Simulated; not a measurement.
# TbBi2ClAl4, r2SCAN: a self-consistent calculation at fixed positions

Program: an electronic-structure code (development build), plane waves with its own PAW datasets. The cell is a known structure type with other elements put in, at an estimated volume. It was generated, and needn't be a real material.

## Input

Lengths are in Å, energies in eV and positions fractional. Keys for the starting density, mixing and convergence are left out.

```yaml
crystal:
  lattice:
    - [4.126958, 0.0, 0.0]
    - [0.0, 4.126958, 0.0]
    - [0.0, 0.0, 9.522352]
  atoms:
    - { symbol: Tb, position: [0.0, 0.0, 0.0] }
    - { symbol: Bi, position: [0.5, 0.5, 0.7182] }
    - { symbol: Bi, position: [0.5, 0.5, 0.2818] }
    - { symbol: Cl, position: [0.0, 0.0, 0.5] }
    - { symbol: Al, position: [0.5, 0.0, 0.842] }
    - { symbol: Al, position: [0.0, 0.5, 0.842] }
    - { symbol: Al, position: [0.5, 0.0, 0.158] }
    - { symbol: Al, position: [0.0, 0.5, 0.158] }
kpoints:
  mp_grid: { grid: [4, 4, 2], shift: [0.0, 0.0, 0.0] }
magnetization:
  spin_polarized: false
scf:
  occupations: { method: fermi_dirac }
  lower_state_search: standard
hamiltonian:
  pseudopotentials: { kind: paw }
  xc: r2scan
basis:
  ecutwfc: 500
```

## Result

- Free energy: -38007.9366 eV per cell, -4750.9921 eV per atom (its zero depends on the PAW datasets)
- Energy extrapolated to zero smearing: -38007.8397 eV per cell
- Valence electrons: 68
- k-points at the start of the run: 20 (the crystal's symmetry wasn't imposed)
- Spin: not polarised

Electrons near each atom are the smooth valence density's integral over a sphere (radii in Å: Tb 1.40, Bi 1.40, Cl 1.28, Al 1.40). The spheres may overlap, only waves up to 11 Å⁻¹ are summed, and the values aren't ionic charges.

| Atom | Electrons |
|---|---|
| Tb 1 | 17.72 |
| Bi 2 | 13.37 |
| Bi 3 | 13.37 |
| Cl 4 | 6.16 |
| Al 5 | 2.79 |
| Al 6 | 2.79 |
| Al 7 | 2.79 |
| Al 8 | 2.79 |

Long-wave Fourier components of the smooth valence density, as its integral over the cell times exp(-iG·r), in electrons:

| h k l | d, Å | Re | Im |
|---|---|---|---|
| 0 0 1 | 9.522 | 11.4 | 0.00 |
| 0 0 2 | 4.761 | -2.36 | 0.00 |
| 0 1 0 | 4.127 | -1.31 | 0.00 |
| 1 0 0 | 4.127 | -1.31 | 0.00 |
| 0 1 1 | 3.787 | 12.9 | 0.00 |
| 0 1 -1 | 3.787 | 12.9 | 0.00 |
| 1 0 1 | 3.787 | 12.9 | 0.00 |
| 1 0 -1 | 3.787 | 12.9 | 0.00 |
| 0 0 3 | 3.174 | 15.0 | 0.00 |
| 0 1 2 | 3.119 | 30.9 | 0.00 |
| 0 1 -2 | 3.119 | 30.9 | 0.00 |
| 1 0 2 | 3.119 | 30.9 | 0.00 |
| 1 0 -2 | 3.119 | 30.9 | 0.00 |
| 1 1 0 | 2.918 | 28.3 | 0.00 |

This state isn't known to be the ground state.
